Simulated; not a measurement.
# Fe4As2, PBE with spin-orbit coupling: a self-consistent calculation at fixed positions

Program: an electronic-structure code (development build), plane waves with its own PAW datasets. The cell is a known structure type with other elements put in, at an estimated volume. It was generated, and needn't be a real material.

## Input

Lengths are in Å, energies in eV and positions fractional. Keys for the starting density, mixing and convergence are left out.

```yaml
crystal:
  lattice:
    - [0.0, 2.71381208, 2.71381208]
    - [5.42762416, 0.0, 5.42762416]
    - [2.71381208, 2.71381208, 0.0]
  atoms:
    - { symbol: Fe, position: [0.25, 0.125, 0.25], spin: 4, spin_axis: [0.0, 0.70711, 0.70711] }
    - { symbol: Fe, position: [0.25, 0.625, 0.25], spin: 4, spin_axis: [0.0, 0.70711, 0.70711] }
    - { symbol: Fe, position: [0.75, 0.375, 0.75], spin: 4, spin_axis: [0.0, 0.70711, 0.70711] }
    - { symbol: Fe, position: [0.75, 0.875, 0.75], spin: 4, spin_axis: [0.0, 0.70711, 0.70711] }
    - { symbol: As, position: [0.0, 0.0, 0.0] }
    - { symbol: As, position: [0.0, 0.5, 0.0] }
kpoints:
  mp_grid: { grid: [6, 3, 6], shift: [0.0, 0.5, 0.0] }
magnetization:
  noncollinear: true
  spin_orbit: true
scf:
  occupations: { method: methfessel_paxton, width: 0.0651 }
hamiltonian:
  pseudopotentials: { kind: paw_fr }
  xc: pbe
basis:
  ecutwfc: 420
```

## Result

- Free energy: -27634.5120 eV per cell, -4605.7520 eV per atom (its zero depends on the PAW datasets)
- Energy extrapolated to zero smearing: -27634.5116 eV per cell
- Valence electrons: 94
- k-points at the start of the run: 108 (the crystal's symmetry wasn't imposed)
- Spin: spinor wavefunctions
- Total spin moment of the cell: about (0.4, 2.9, 3.8) μB

Electrons near each atom are the smooth valence density's integral over a sphere (radii in Å: Fe 1.40, As 1.40). The spheres may overlap, only waves up to 11 Å⁻¹ are summed, and the values aren't ionic charges. The spin moments are the program's own, under a smooth weight round each atom that overlaps its neighbours', so an atom can show some of a neighbour's spin and they needn't add up to the total.

| Atom | Electrons | Spin moment (x, y, z), μB |
|---|---|---|
| Fe 1 | 16.07 | 0.10, 0.70, 0.92 |
| Fe 2 | 16.07 | 0.10, 0.70, 0.92 |
| Fe 3 | 16.07 | 0.10, 0.70, 0.92 |
| Fe 4 | 16.07 | 0.10, 0.70, 0.92 |
| As 5 | 14.89 | 0.00, 0.01, 0.01 |
| As 6 | 14.89 | 0.00, 0.01, 0.01 |

Long-wave Fourier components of the smooth valence density, as the integral over the cell of the density times exp(-iG·r), in electrons:

| h k l | d, Å | Re | Im |
|---|---|---|---|
| 0 0 1 | 3.134 | 20.6 | 0.00 |
| 0 2 0 | 3.134 | 20.6 | 0.00 |
| 1 0 0 | 3.134 | 20.6 | 0.00 |
| 1 2 1 | 3.134 | 20.6 | 0.00 |
| 0 2 1 | 2.714 | -24.3 | 0.00 |
| 1 0 1 | 2.714 | -24.3 | 0.00 |
| 1 2 0 | 2.714 | -24.3 | 0.00 |
| 0 2 -1 | 1.919 | 45.9 | 0.00 |
| 1 0 -1 | 1.919 | 45.9 | 0.00 |
| 1 2 2 | 1.919 | 45.9 | 0.00 |
| 1 4 1 | 1.919 | 45.9 | 0.00 |
| 1 -2 0 | 1.919 | 45.9 | 0.00 |
| 2 2 1 | 1.919 | 45.9 | 0.00 |
| 0 2 2 | 1.637 | 11.2 | 0.00 |

A later search on this cell and these settings reached a state 1.4 meV per atom lower, so the state above isn't the ground state.
